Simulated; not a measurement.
# Te4Th2I4, PBE with spin-orbit coupling: a self-consistent calculation at fixed positions

Program: an electronic-structure code (development build), plane waves with its own PAW datasets. The cell is a crystal's, with a point defect. It was generated, and needn't be a real material.

## Input

Lengths are in Å, energies in eV and positions fractional. Keys for the starting density, mixing and convergence are left out.

```yaml
crystal:
  lattice:
    - [7.573878, 0.102658, -0.006886]
    - [3.690648, -7.029548, 0.063817]
    - [2.784571, 0.105222, -7.178577]
  atoms:
    - { symbol: Te, position: [0.151017, 0.984919, 0.646501] }
    - { symbol: Th, position: [0.900525, 0.975151, 0.311443] }
    - { symbol: Te, position: [0.130283, 0.697727, 0.00672] }
    - { symbol: Th, position: [0.841688, 0.305147, 0.996446] }
    - { symbol: Te, position: [0.648343, 0.011612, 0.127148] }
    - { symbol: Te, position: [0.294527, 0.046189, 0.905504] }
    - { symbol: I, position: [0.438623, 0.594724, 0.263179] }
    - { symbol: I, position: [0.996815, 0.567346, 0.807287] }
    - { symbol: I, position: [0.607713, 0.42089, 0.719969] }
    - { symbol: I, position: [0.015635, 0.425159, 0.265161] }
kpoints:
  mp_grid: { grid: [3, 3, 3], shift: [0.0, 0.5, 0.0] }
magnetization:
  noncollinear: true
  spin_orbit: true
scf:
  occupations: { method: fermi_dirac, width: 0.133 }
hamiltonian:
  pseudopotentials: { kind: paw_fr }
  xc: pbe
basis:
  ecutwfc: 420
```

## Result

- Free energy: -84610.3753 eV per cell, -8461.0375 eV per atom (its zero depends on the PAW datasets)
- Energy extrapolated to zero smearing: -84610.2084 eV per cell
- Valence electrons: 156
- k-points at the start of the run: 14
- Spin: spinor wavefunctions, with every site's spin moment under 0.01 μB

Electrons near each atom are the smooth valence density's integral over a sphere (radii in Å: Te 1.40, Th 1.40, I 1.40). The spheres may overlap, only waves up to 11 Å⁻¹ are summed, and the values aren't ionic charges.

| Atom | Electrons |
|---|---|
| Te 1 | 14.08 |
| Th 2 | 8.65 |
| Te 3 | 14.17 |
| Th 4 | 8.67 |
| Te 5 | 14.29 |
| Te 6 | 14.10 |
| I 7 | 15.12 |
| I 8 | 15.26 |
| I 9 | 15.12 |
| I 10 | 15.07 |

Long-wave Fourier components of the smooth valence density, as its integral over the cell times exp(-iG·r), in electrons:

| h k l | d, Å | Re | Im |
|---|---|---|---|
| 0 0 1 | 7.175 | 33.4 | -1.17 |
| 0 1 0 | 7.078 | -9.93 | 2.78 |
| 1 0 0 | 6.363 | 21.7 | -8.36 |
| 1 1 0 | 6.270 | 14.2 | -4.56 |
| 1 0 1 | 5.828 | 16.7 | 2.88 |
| 1 1 1 | 5.686 | 3.42 | 14.5 |
| 0 1 -1 | 5.087 | -2.82 | 2.33 |
| 0 1 1 | 4.992 | 7.00 | 4.20 |
| 1 1 -1 | 4.124 | -27.8 | 7.07 |
| 1 0 -1 | 4.124 | -5.68 | -7.24 |
| 1 -1 0 | 3.957 | -22.3 | -12.9 |
| 1 2 0 | 3.890 | -22.6 | 4.78 |
| 1 -1 1 | 3.838 | 24.4 | 0.55 |
| 2 1 1 | 3.750 | -8.44 | 8.43 |

This state isn't known to be the ground state.
